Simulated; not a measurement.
# SrB5, a composed functional: a self-consistent calculation at fixed positions

Program: an electronic-structure code (development build), plane waves with its own PAW datasets. The cell is a crystal's, with a point defect. It was generated, and needn't be a real material.

## Input

Lengths are in Å, energies in eV and positions fractional. Keys for the starting density, mixing and convergence are left out.

```yaml
crystal:
  lattice:
    - [4.226408, 0.038991, -0.016527]
    - [0.038991, 4.188686, 0.009404]
    - [-0.016527, 0.009404, 4.179683]
  atoms:
    - { symbol: Sr, position: [0.044494, 0.993858, 0.977093] }
    - { symbol: B, position: [0.232687, 0.537084, 0.417079] }
    - { symbol: B, position: [0.515913, 0.17106, 0.539889] }
    - { symbol: B, position: [0.531081, 0.831996, 0.470079] }
    - { symbol: B, position: [0.51706, 0.508693, 0.204422] }
    - { symbol: B, position: [0.484889, 0.485908, 0.790335] }
kpoints:
  mp_grid: { grid: [3, 3, 3], shift: [0, 0, 0] }
magnetization:
  spin_polarized: false
scf:
  occupations: { method: fermi_dirac }
hamiltonian:
  pseudopotentials: { kind: paw }
  xc:
    exchange: pbe
    correlation: pbe
    exx: { coeff: 0.364, omega: 0.281 }
basis:
  ecutwfc: 420
```

## Result

The hybrid ran on the mesh above. Its free energy and density were then corrected to a 4×4×4 mesh, by adding the change that a PBE run showed between the two meshes.

- Free energy: -4325.6897 eV per cell, -720.9483 eV per atom (its zero depends on the PAW datasets)
- Valence electrons: 25
- k-points at the start of the run: 14
- Spin: not polarised

Electrons near each atom are the smooth valence density's integral over a sphere (radii in Å: Sr 1.40, B 1.15). The spheres may overlap, only waves up to 11 Å⁻¹ are summed, and the values aren't ionic charges.

| Atom | Electrons |
|---|---|
| Sr 1 | 8.07 |
| B 2 | 3.16 |
| B 3 | 3.40 |
| B 4 | 3.42 |
| B 5 | 3.37 |
| B 6 | 3.08 |

Long-wave Fourier components of the smooth valence density, as its integral over the cell times exp(-iG·r), in electrons:

| h k l | d, Å | Re | Im |
|---|---|---|---|
| 1 0 0 | 4.226 | -1.76 | -3.20 |
| 0 1 0 | 4.188 | 2.40 | 0.64 |
| 0 0 1 | 4.180 | 1.67 | 0.05 |
| 1 1 0 | 3.003 | 5.88 | 0.59 |
| 1 0 -1 | 2.983 | 6.41 | -0.92 |
| 0 1 1 | 2.965 | 4.40 | 1.30 |
| 1 0 1 | 2.960 | 5.85 | -0.02 |
| 0 1 -1 | 2.952 | 2.51 | -1.49 |
| 1 -1 0 | 2.947 | 5.24 | -0.04 |
| 1 1 -1 | 2.441 | 4.87 | -2.18 |
| 1 1 1 | 2.436 | 4.66 | -1.23 |
| 1 -1 -1 | 2.419 | 3.89 | -2.26 |
| 1 -1 1 | 2.399 | 5.77 | -1.43 |
| 2 0 0 | 2.113 | 4.16 | -1.64 |

This state isn't known to be the ground state.
